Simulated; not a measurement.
# Fe2S2Li2, r2SCAN: a self-consistent calculation at fixed positions

Program: an electronic-structure code (development build), plane waves with its own PAW datasets. The cell is a known structure type with other elements put in, at an estimated volume. It was generated, and needn't be a real material.

## Input

Lengths are in Å, energies in eV and positions fractional. Keys for the starting density, mixing and convergence are left out.

```yaml
crystal:
  lattice:
    - [4.13987478, 0.0, 0.0]
    - [0.0, 4.13987478, 0.0]
    - [0.0, 0.0, 5.96690857]
  atoms:
    - { symbol: Fe, position: [0.0, 0.0, 0.0] }
    - { symbol: Fe, position: [0.5, 0.5, 0.0] }
    - { symbol: S, position: [0.0, 0.5, 0.7638] }
    - { symbol: S, position: [0.5, 0.0, 0.2362] }
    - { symbol: Li, position: [0.0, 0.0, 0.5] }
    - { symbol: Li, position: [0.5, 0.5, 0.5] }
kpoints:
  mp_grid: { grid: [4, 4, 3], shift: [0.0, 0.0, 0.0] }
magnetization:
  spin_polarized: true
scf:
  occupations: { method: cold, width: 0.1833 }
hamiltonian:
  pseudopotentials: { kind: paw }
  xc: r2scan
basis:
  ecutwfc: 500
```

## Result

- Free energy: -11197.2300 eV per cell, -1866.2050 eV per atom (its zero depends on the PAW datasets)
- Energy extrapolated to zero smearing: -11197.2295 eV per cell
- Valence electrons: 50
- k-points at the start of the run: 12
- Spin: collinear
- Total spin moment of the cell: about 6.1 μB

Electrons near each atom are the smooth valence density's integral over a sphere (radii in Å: Fe 1.40, S 1.32, Li 1.40). The spheres may overlap, only waves up to 11 Å⁻¹ are summed, and the values aren't ionic charges. The spin moments are the program's own, from other spheres that don't overlap.

| Atom | Electrons | Spin moment, μB |
|---|---|---|
| Fe 1 | 15.29 | 3.01 |
| Fe 2 | 15.29 | 3.01 |
| S 3 | 5.45 | 0.07 |
| S 4 | 5.45 | 0.07 |
| Li 5 | 2.65 | 0.00 |
| Li 6 | 2.65 | 0.00 |

Long-wave Fourier components of the smooth valence density, as its integral over the cell times exp(-iG·r), in electrons:

| h k l | d, Å | Re | Im |
|---|---|---|---|
| 0 0 1 | 5.967 | 24.9 | 0.00 |
| 0 1 1 | 3.401 | 0.00 | -6.35 |
| 0 1 -1 | 3.401 | 0.00 | 6.35 |
| 1 0 1 | 3.401 | 0.00 | 6.35 |
| 1 0 -1 | 3.401 | 0.00 | -6.35 |
| 0 0 2 | 2.983 | 21.1 | 0.00 |
| 1 1 0 | 2.927 | 21.1 | 0.00 |
| 1 -1 0 | 2.927 | 21.1 | 0.00 |
| 1 1 1 | 2.628 | 17.4 | 0.00 |
| 1 1 -1 | 2.628 | 17.4 | 0.00 |
| 1 -1 1 | 2.628 | 17.4 | 0.00 |
| 1 -1 -1 | 2.628 | 17.4 | 0.00 |
| 0 1 2 | 2.420 | 0.00 | -0.46 |
| 0 1 -2 | 2.420 | 0.00 | 0.46 |

This state isn't known to be the ground state.
